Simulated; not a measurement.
# Ce3Sb4Au4, r2SCAN: a self-consistent calculation at fixed positions

Program: an electronic-structure code (development build), plane waves with its own PAW datasets. The cell is a crystal's, with a point defect. It was generated, and needn't be a real material.

## Input

Lengths are in Å, energies in eV and positions fractional. Keys for the starting density, mixing and convergence are left out.

```yaml
crystal:
  lattice:
    - [2.413086, 3.930482, -0.124864]
    - [-4.565845, -0.150305, -0.003341]
    - [0.012022, -0.525659, 16.526386]
  atoms:
    - { symbol: Ce, position: [0.037728, 0.042581, 0.990178] }
    - { symbol: Sb, position: [0.723797, 0.370608, 0.115462] }
    - { symbol: Sb, position: [0.325016, 0.676793, 0.617846] }
    - { symbol: Sb, position: [0.66843, 0.307045, 0.388931] }
    - { symbol: Sb, position: [0.314305, 0.650656, 0.890438] }
    - { symbol: Au, position: [0.658498, 0.339981, 0.656661] }
    - { symbol: Au, position: [0.323525, 0.610815, 0.153264] }
    - { symbol: Au, position: [0.627297, 0.298216, 0.843822] }
    - { symbol: Au, position: [0.337824, 0.667081, 0.346983] }
    - { symbol: Ce, position: [0.030497, 0.984747, 0.257379] }
    - { symbol: Ce, position: [0.023339, 0.017544, 0.753771] }
kpoints:
  mp_grid: { grid: [5, 5, 1], shift: [0.5, 0.0, 0.5] }
magnetization:
  spin_polarized: false
scf:
  occupations: { method: cold, width: 0.0117 }
  lower_state_search: standard
hamiltonian:
  pseudopotentials: { kind: paw }
  xc: r2scan
basis:
  ecutwfc: 500
```

## Result

- Free energy: -98425.2450 eV per cell, -8947.7495 eV per atom (its zero depends on the PAW datasets)
- Energy extrapolated to zero smearing: -98425.2450 eV per cell
- Valence electrons: 172
- k-points at the start of the run: 13
- Spin: not polarised

Electrons near each atom are the smooth valence density's integral over a sphere (radii in Å: Ce 1.40, Sb 1.40, Au 1.40). The spheres may overlap, only waves up to 11 Å⁻¹ are summed, and the values aren't ionic charges.

| Atom | Electrons |
|---|---|
| Ce 1 | 9.32 |
| Sb 2 | 13.39 |
| Sb 3 | 13.17 |
| Sb 4 | 13.21 |
| Sb 5 | 13.42 |
| Au 6 | 18.05 |
| Au 7 | 18.13 |
| Au 8 | 18.14 |
| Au 9 | 18.09 |
| Ce 10 | 9.32 |
| Ce 11 | 9.37 |

Long-wave Fourier components of the smooth valence density, as its integral over the cell times exp(-iG·r), in electrons:

| h k l | d, Å | Re | Im |
|---|---|---|---|
| 0 0 1 | 16.500 | 11.5 | 1.21 |
| 0 0 2 | 8.250 | -28.3 | 2.45 |
| 0 0 3 | 5.500 | 9.88 | -0.58 |
| 0 0 4 | 4.125 | -64.1 | 3.31 |
| 1 -1 0 | 4.041 | -29.0 | 0.01 |
| 1 -1 -1 | 3.952 | -9.68 | 2.58 |
| 1 -1 1 | 3.898 | 27.1 | 1.21 |
| 1 0 0 | 3.843 | -28.2 | -5.89 |
| 0 1 0 | 3.811 | -32.5 | -5.39 |
| 1 0 -1 | 3.797 | 21.2 | 1.70 |
| 0 1 -1 | 3.743 | -14.6 | -8.15 |
| 1 0 1 | 3.691 | -4.62 | -6.65 |
| 0 1 1 | 3.684 | 17.5 | 2.31 |
| 1 -1 -2 | 3.672 | -1.40 | 4.64 |

This state isn't known to be the ground state.
